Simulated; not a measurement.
# Li8S4, r2SCAN: a self-consistent calculation at fixed positions

Program: an electronic-structure code (development build), plane waves with its own PAW datasets. The cell is strained, with displaced atoms. It was generated, and needn't be a real material.

## Input

Lengths are in Å, energies in eV and positions fractional. Keys for the starting density, mixing and convergence are left out.

```yaml
crystal:
  lattice:
    - [-2.945059, 0.021267, 2.899068]
    - [2.871121, -5.49485, 2.782597]
    - [2.992075, 5.658338, 2.988618]
  atoms:
    - { symbol: Li, position: [0.997609, 0.148032, 0.386242] }
    - { symbol: Li, position: [0.056907, 0.620986, 0.866765] }
    - { symbol: Li, position: [0.499964, 0.127909, 0.878609] }
    - { symbol: Li, position: [0.512764, 0.648449, 0.353158] }
    - { symbol: Li, position: [0.977207, 0.367301, 0.108011] }
    - { symbol: Li, position: [0.969153, 0.882849, 0.643188] }
    - { symbol: Li, position: [0.498814, 0.370929, 0.598352] }
    - { symbol: Li, position: [0.499084, 0.868093, 0.096427] }
    - { symbol: S, position: [0.050132, 0.009359, 0.997851] }
    - { symbol: S, position: [0.016436, 0.487053, 0.501579] }
    - { symbol: S, position: [0.507322, 0.003702, 0.522422] }
    - { symbol: S, position: [0.537664, 0.500502, 0.03244] }
kpoints:
  mp_grid: { grid: [4, 3, 3], shift: [0.0, 0.0, 0.0] }
magnetization:
  spin_polarized: false
scf:
  occupations: { method: tetrahedron }
  lower_state_search: "off"
hamiltonian:
  pseudopotentials: { kind: paw }
  xc: r2scan
basis:
  ecutwfc: 500
```

## Result

- Free energy: -5281.5192 eV per cell, -440.1266 eV per atom (its zero depends on the PAW datasets)
- Valence electrons: 48
- k-points at the start of the run: 19
- Spin: not polarised

Electrons near each atom are the smooth valence density's integral over a sphere (radii in Å: Li 1.40, S 1.32). The spheres may overlap, only waves up to 11 Å⁻¹ are summed, and the values aren't ionic charges.

| Atom | Electrons |
|---|---|
| Li 1 | 2.92 |
| Li 2 | 2.74 |
| Li 3 | 3.00 |
| Li 4 | 2.99 |
| Li 5 | 3.06 |
| Li 6 | 2.88 |
| Li 7 | 2.91 |
| Li 8 | 2.85 |
| S 9 | 5.45 |
| S 10 | 5.44 |
| S 11 | 5.42 |
| S 12 | 5.46 |

Long-wave Fourier components of the smooth valence density, as its integral over the cell times exp(-iG·r), in electrons:

| h k l | d, Å | Re | Im |
|---|---|---|---|
| 0 0 1 | 6.748 | 0.40 | 0.17 |
| 0 1 0 | 6.491 | 0.07 | -1.08 |
| 0 1 -1 | 5.573 | 0.34 | -1.46 |
| 1 0 0 | 4.132 | -0.30 | -0.40 |
| 0 1 1 | 4.110 | 0.15 | 2.77 |
| 1 0 -1 | 3.534 | -0.93 | -1.56 |
| 1 -1 0 | 3.516 | -0.67 | 0.19 |
| 1 0 1 | 3.514 | 0.48 | 0.16 |
| 1 1 0 | 3.456 | -0.20 | -1.89 |
| 0 1 -2 | 3.438 | 0.28 | -2.48 |
| 0 0 2 | 3.374 | 13.7 | -2.03 |
| 1 -1 1 | 3.337 | 11.1 | -3.35 |
| 0 2 -1 | 3.335 | 0.69 | -1.71 |
| 1 1 -1 | 3.302 | 14.1 | -1.31 |

This state isn't known to be the ground state.
